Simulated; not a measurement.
# Li4In4S8, PBE: a self-consistent calculation at fixed positions

Program: an electronic-structure code (development build), plane waves with its own PAW datasets. The cell is strained, with displaced atoms. It was generated, and needn't be a real material.

## Input

Lengths are in Å, energies in eV and positions fractional. Keys for the starting density, mixing and convergence are left out.

```yaml
crystal:
  lattice:
    - [6.324824, -0.097445, -0.03399]
    - [-0.103661, 6.572053, 0.072344]
    - [-0.042265, 0.084561, 7.728909]
  atoms:
    - { symbol: Li, position: [0.570695, 0.09227, 0.393282] }
    - { symbol: Li, position: [0.579451, 0.593434, 0.104782] }
    - { symbol: Li, position: [0.081311, 0.912176, 0.61317] }
    - { symbol: Li, position: [0.072304, 0.406303, 0.897819] }
    - { symbol: In, position: [0.067885, 0.406262, 0.379584] }
    - { symbol: In, position: [0.060135, 0.928133, 0.124287] }
    - { symbol: In, position: [0.552639, 0.582649, 0.625347] }
    - { symbol: In, position: [0.567307, 0.083522, 0.877919] }
    - { symbol: S, position: [0.183049, 0.578166, 0.122666] }
    - { symbol: S, position: [0.198402, 0.07897, 0.372773] }
    - { symbol: S, position: [0.685667, 0.415621, 0.871599] }
    - { symbol: S, position: [0.677692, 0.915886, 0.621859] }
    - { symbol: S, position: [0.67849, 0.424981, 0.374138] }
    - { symbol: S, position: [0.679077, 0.923167, 0.126748] }
    - { symbol: S, position: [0.190818, 0.577546, 0.625305] }
    - { symbol: S, position: [0.186817, 0.076573, 0.86699] }
kpoints:
  mp_grid: { grid: [3, 3, 3], shift: [0.0, 0.5, 0.5] }
magnetization:
  spin_polarized: false
scf:
  occupations: { method: methfessel_paxton, width: 0.1352 }
  lower_state_search: "off"
hamiltonian:
  pseudopotentials: { kind: paw }
  xc: pbe
basis:
  ecutwfc: 420
```

## Result

- Free energy: -30439.4823 eV per cell, -1902.4676 eV per atom (its zero depends on the PAW datasets)
- Energy extrapolated to zero smearing: -30439.4823 eV per cell
- Valence electrons: 112
- k-points at the start of the run: 14
- Spin: not polarised

Electrons near each atom are the smooth valence density's integral over a sphere (radii in Å: Li 1.40, In 1.40, S 1.32). The spheres may overlap, only waves up to 11 Å⁻¹ are summed, and the values aren't ionic charges.

| Atom | Electrons |
|---|---|
| Li 1 | 3.21 |
| Li 2 | 3.09 |
| Li 3 | 3.09 |
| Li 4 | 3.13 |
| In 5 | 11.76 |
| In 6 | 11.75 |
| In 7 | 11.89 |
| In 8 | 11.85 |
| S 9 | 5.48 |
| S 10 | 5.55 |
| S 11 | 5.58 |
| S 12 | 5.53 |
| S 13 | 5.46 |
| S 14 | 5.53 |
| S 15 | 5.56 |
| S 16 | 5.52 |

Long-wave Fourier components of the smooth valence density, as the integral over the cell of the density times exp(-iG·r), in electrons:

| h k l | d, Å | Re | Im |
|---|---|---|---|
| 0 0 1 | 7.727 | -0.16 | 0.33 |
| 0 1 0 | 6.569 | 0.73 | -1.40 |
| 1 0 0 | 6.322 | -1.36 | -1.03 |
| 0 1 1 | 5.059 | 18.5 | -0.79 |
| 0 1 -1 | 4.952 | 19.8 | 0.59 |
| 1 0 -1 | 4.918 | 8.79 | 22.1 |
| 1 0 1 | 4.869 | -7.11 | -19.4 |
| 1 -1 0 | 4.627 | 0.93 | 1.60 |
| 1 1 0 | 4.486 | 0.31 | -0.67 |
| 1 -1 -1 | 4.011 | -3.69 | -8.16 |
| 1 -1 1 | 3.930 | -3.71 | -9.83 |
| 1 1 1 | 3.892 | 2.95 | 9.65 |
| 1 1 -1 | 3.867 | 3.85 | 7.73 |
| 0 0 2 | 3.864 | 2.32 | -0.08 |

This state isn't known to be the ground state.
